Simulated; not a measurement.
# Ca2Au4Ge4, PBE: a self-consistent calculation at fixed positions

Program: an electronic-structure code (development build), plane waves with its own PAW datasets. The cell is a crystal's, with a point defect. It was generated, and needn't be a real material.

## Input

Lengths are in Å, energies in eV and positions fractional. Keys for the starting density, mixing and convergence are left out.

```yaml
crystal:
  lattice:
    - [-2.13125, 6.588531, 5.01048]
    - [4.424368, 0.02872, 0.032785]
    - [2.18869, 2.209752, -5.003242]
  atoms:
    - { symbol: Ca, position: [0.008308, 0.994383, 0.013343] }
    - { symbol: Au, position: [0.495613, 0.998479, 0.486062] }
    - { symbol: Au, position: [0.3657, 0.240009, 0.885867] }
    - { symbol: Au, position: [0.872096, 0.248689, 0.38561] }
    - { symbol: Ca, position: [0.117417, 0.766465, 0.618017] }
    - { symbol: Au, position: [0.627436, 0.751637, 0.105056] }
    - { symbol: Ge, position: [0.186253, 0.381306, 0.417855] }
    - { symbol: Ge, position: [0.685447, 0.393041, 0.938066] }
    - { symbol: Ge, position: [0.316288, 0.610317, 0.062603] }
    - { symbol: Ge, position: [0.807512, 0.616963, 0.570601] }
kpoints:
  mp_grid: { grid: [3, 5, 4], shift: [0.5, 0.0, 0.5] }
magnetization:
  spin_polarized: false
scf:
  occupations: { method: fermi_dirac }
  lower_state_search: "off"
hamiltonian:
  pseudopotentials: { kind: paw }
  xc: pbe
basis:
  ecutwfc: 420
```

## Result

- Free energy: -73410.1372 eV per cell, -7341.0137 eV per atom (its zero depends on the PAW datasets)
- Energy extrapolated to zero smearing: -73410.0544 eV per cell
- Valence electrons: 152
- k-points at the start of the run: 30
- Spin: not polarised

Electrons near each atom are the smooth valence density's integral over a sphere (radii in Å: Ca 1.40, Au 1.40, Ge 1.40). The spheres may overlap, only waves up to 11 Å⁻¹ are summed, and the values aren't ionic charges.

| Atom | Electrons |
|---|---|
| Ca 1 | 8.45 |
| Au 2 | 17.62 |
| Au 3 | 18.02 |
| Au 4 | 18.05 |
| Ca 5 | 9.00 |
| Au 6 | 18.00 |
| Ge 7 | 13.16 |
| Ge 8 | 13.19 |
| Ge 9 | 13.22 |
| Ge 10 | 13.14 |

Long-wave Fourier components of the smooth valence density, as its integral over the cell times exp(-iG·r), in electrons:

| h k l | d, Å | Re | Im |
|---|---|---|---|
| 1 0 0 | 8.063 | -14.5 | 5.36 |
| 0 0 1 | 5.324 | -0.61 | -7.39 |
| 1 0 -1 | 5.021 | -29.4 | -1.84 |
| 0 1 0 | 4.071 | -10.6 | -6.92 |
| 2 0 0 | 4.032 | -12.1 | 6.87 |
| 1 0 1 | 4.027 | -14.9 | -7.56 |
| 1 -1 -1 | 4.026 | -5.92 | -8.19 |
| 0 1 1 | 3.887 | -6.13 | 5.78 |
| 1 -1 0 | 3.868 | 0.20 | 3.51 |
| 2 0 -1 | 3.656 | -3.92 | -5.30 |
| 1 1 0 | 3.438 | -12.7 | -7.07 |
| 2 -1 -1 | 3.372 | -12.3 | -2.64 |
| 1 1 1 | 3.140 | 15.1 | 0.51 |
| 2 -1 0 | 3.099 | 15.1 | -1.45 |

This state isn't known to be the ground state.
